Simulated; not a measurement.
# BiH6K2O6, a composed functional: a self-consistent calculation at fixed positions

Program: an electronic-structure code (development build), plane waves with its own PAW datasets. The cell is a known structure type with other elements put in, at an estimated volume. It was generated, and needn't be a real material.

## Input

Lengths are in Å, energies in eV and positions fractional. Keys for the starting density, mixing and convergence are left out.

```yaml
crystal:
  lattice:
    - [3.346407, 1.932045, 4.370128]
    - [-3.346407, 1.932045, 4.370128]
    - [0.0, -3.8641, 4.370128]
  atoms:
    - { symbol: Bi, position: [0.0, 0.0, 0.0] }
    - { symbol: H, position: [0.23731, 0.359005, 0.797866] }
    - { symbol: H, position: [0.797866, 0.23731, 0.359005] }
    - { symbol: H, position: [0.359005, 0.797866, 0.23731] }
    - { symbol: H, position: [0.76269, 0.640995, 0.202134] }
    - { symbol: H, position: [0.202134, 0.76269, 0.640995] }
    - { symbol: H, position: [0.640995, 0.202134, 0.76269] }
    - { symbol: K, position: [0.28715, 0.28715, 0.28715] }
    - { symbol: K, position: [0.71285, 0.71285, 0.71285] }
    - { symbol: O, position: [0.296, 0.1778, 0.7986] }
    - { symbol: O, position: [0.7986, 0.296, 0.1778] }
    - { symbol: O, position: [0.1778, 0.7986, 0.296] }
    - { symbol: O, position: [0.704, 0.8222, 0.2014] }
    - { symbol: O, position: [0.2014, 0.704, 0.8222] }
    - { symbol: O, position: [0.8222, 0.2014, 0.704] }
kpoints:
  mp_grid: { grid: [4, 4, 4], shift: [0.5, 0.5, 0.5] }
magnetization:
  spin_polarized: false
scf:
  occupations: { method: gaussian, width: 0.0909 }
  lower_state_search: "off"
hamiltonian:
  pseudopotentials: { kind: paw }
  xc: { exchange: r2scan, correlation: pbesol }
total_charge: 1
basis:
  ecutwfc: 500
```

## Result

- Free energy: -19041.9085 eV per cell, -1269.4606 eV per atom (its zero depends on the PAW datasets)
- Energy extrapolated to zero smearing: -19041.9085 eV per cell
- Valence electrons: 74
- k-points at the start of the run: 12
- Spin: not polarised

Electrons near each atom are the smooth valence density's integral over a sphere (radii in Å: Bi 1.40, H 0.66, K 1.40, O 0.95). The spheres may overlap, only waves up to 11 Å⁻¹ are summed, and the values aren't ionic charges.

| Atom | Electrons |
|---|---|
| Bi 1 | 12.98 |
| H 2 | 0.99 |
| H 3 | 0.99 |
| H 4 | 0.99 |
| H 5 | 0.99 |
| H 6 | 0.99 |
| H 7 | 0.99 |
| K 8 | 7.81 |
| K 9 | 7.81 |
| O 10 | 5.84 |
| O 11 | 5.84 |
| O 12 | 5.84 |
| O 13 | 5.84 |
| O 14 | 5.84 |
| O 15 | 5.84 |

Long-wave Fourier components of the smooth valence density, as its integral over the cell times exp(-iG·r), in electrons:

| h k l | d, Å | Re | Im |
|---|---|---|---|
| 0 0 1 | 5.301 | 12.9 | 0.00 |
| 0 1 0 | 5.301 | 12.9 | 0.00 |
| 1 0 0 | 5.301 | 12.9 | 0.00 |
| 1 1 1 | 4.370 | 11.2 | 0.00 |
| 0 1 1 | 4.342 | 8.46 | 0.00 |
| 1 1 0 | 4.342 | 8.46 | 0.00 |
| 1 0 1 | 4.342 | 8.46 | 0.00 |
| 0 1 -1 | 3.346 | 8.88 | 0.00 |
| 1 0 -1 | 3.346 | 8.88 | 0.00 |
| 1 -1 0 | 3.346 | 8.88 | 0.00 |
| 1 2 1 | 2.853 | 4.19 | 0.00 |
| 1 1 2 | 2.853 | 4.19 | 0.00 |
| 2 1 1 | 2.853 | 4.19 | 0.00 |
| 1 1 -1 | 2.830 | 5.66 | 0.00 |

This state isn't known to be the ground state.
